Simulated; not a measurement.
# Li2PbSiS4, a composed functional: a self-consistent calculation at fixed positions

Program: an electronic-structure code (development build), plane waves with its own PAW datasets. The cell is a known structure type with other elements put in, at an estimated volume, with no exact symmetry. It was generated, and needn't be a real material.

## Input

Lengths are in Å, energies in eV and positions fractional. Keys for the starting density, mixing and convergence are left out.

```yaml
crystal:
  lattice:
    - [-3.24771556, 3.24360639, 3.92417446]
    - [3.24246797, -3.23290202, 3.91084529]
    - [3.27453481, 3.25972127, -3.91523002]
  atoms:
    - { symbol: Li, position: [0.753441, 0.25457, 0.489817] }
    - { symbol: Li, position: [0.252453, 0.740152, 0.485199] }
    - { symbol: Pb, position: [0.52066, 0.501179, 0.016675] }
    - { symbol: Si, position: [0.997759, 0.028175, 0.981999] }
    - { symbol: S, position: [0.336036, 0.339905, 0.385824] }
    - { symbol: S, position: [0.655964, 0.016546, 0.977903] }
    - { symbol: S, position: [0.944823, 0.979793, 0.603258] }
    - { symbol: S, position: [0.038299, 0.641203, 0.010431] }
kpoints:
  mp_grid: { grid: [4, 4, 4], shift: [0.0, 0.0, 0.0] }
magnetization:
  spin_polarized: false
scf:
  occupations: { method: gaussian, width: 0.0106 }
  lower_state_search: "off"
hamiltonian:
  pseudopotentials: { kind: paw }
  xc: { exchange: rpw86, correlation: pbe }
basis:
  ecutwfc: 420
```

## Result

- Free energy: -16723.0323 eV per cell, -2090.3790 eV per atom (its zero depends on the PAW datasets)
- Energy extrapolated to zero smearing: -16723.0323 eV per cell
- Valence electrons: 48
- k-points at the start of the run: 36
- Spin: not polarised

Electrons near each atom are the smooth valence density's integral over a sphere (radii in Å: Li 1.40, Pb 1.40, Si 1.40, S 1.32). The spheres may overlap, only waves up to 11 Å⁻¹ are summed, and the values aren't ionic charges.

| Atom | Electrons |
|---|---|
| Li 1 | 2.79 |
| Li 2 | 2.83 |
| Pb 3 | 11.77 |
| Si 4 | 4.07 |
| S 5 | 5.45 |
| S 6 | 5.51 |
| S 7 | 5.50 |
| S 8 | 5.30 |

Long-wave Fourier components of the smooth valence density, as its integral over the cell times exp(-iG·r), in electrons:

| h k l | d, Å | Re | Im |
|---|---|---|---|
| 1 0 -1 | 5.014 | -3.80 | 0.92 |
| 1 0 0 | 5.011 | -4.33 | 1.73 |
| 0 1 0 | 5.007 | -4.81 | -0.54 |
| 0 1 -1 | 4.997 | -5.80 | -1.35 |
| 0 0 1 | 4.622 | 9.77 | -1.10 |
| 1 -1 0 | 4.584 | 10.0 | 1.09 |
| 1 1 -1 | 3.917 | 0.99 | -0.56 |
| 1 -1 -1 | 3.258 | 4.83 | -0.25 |
| 1 -1 1 | 3.252 | 2.97 | -1.71 |
| 1 1 0 | 2.990 | 10.8 | 7.24 |
| 1 1 -2 | 2.987 | 11.6 | 8.56 |
| 2 0 -1 | 2.982 | 11.8 | -10.2 |
| 0 2 -1 | 2.974 | 11.7 | -8.11 |
| 0 1 1 | 2.739 | -7.14 | 6.04 |

This state isn't known to be the ground state.
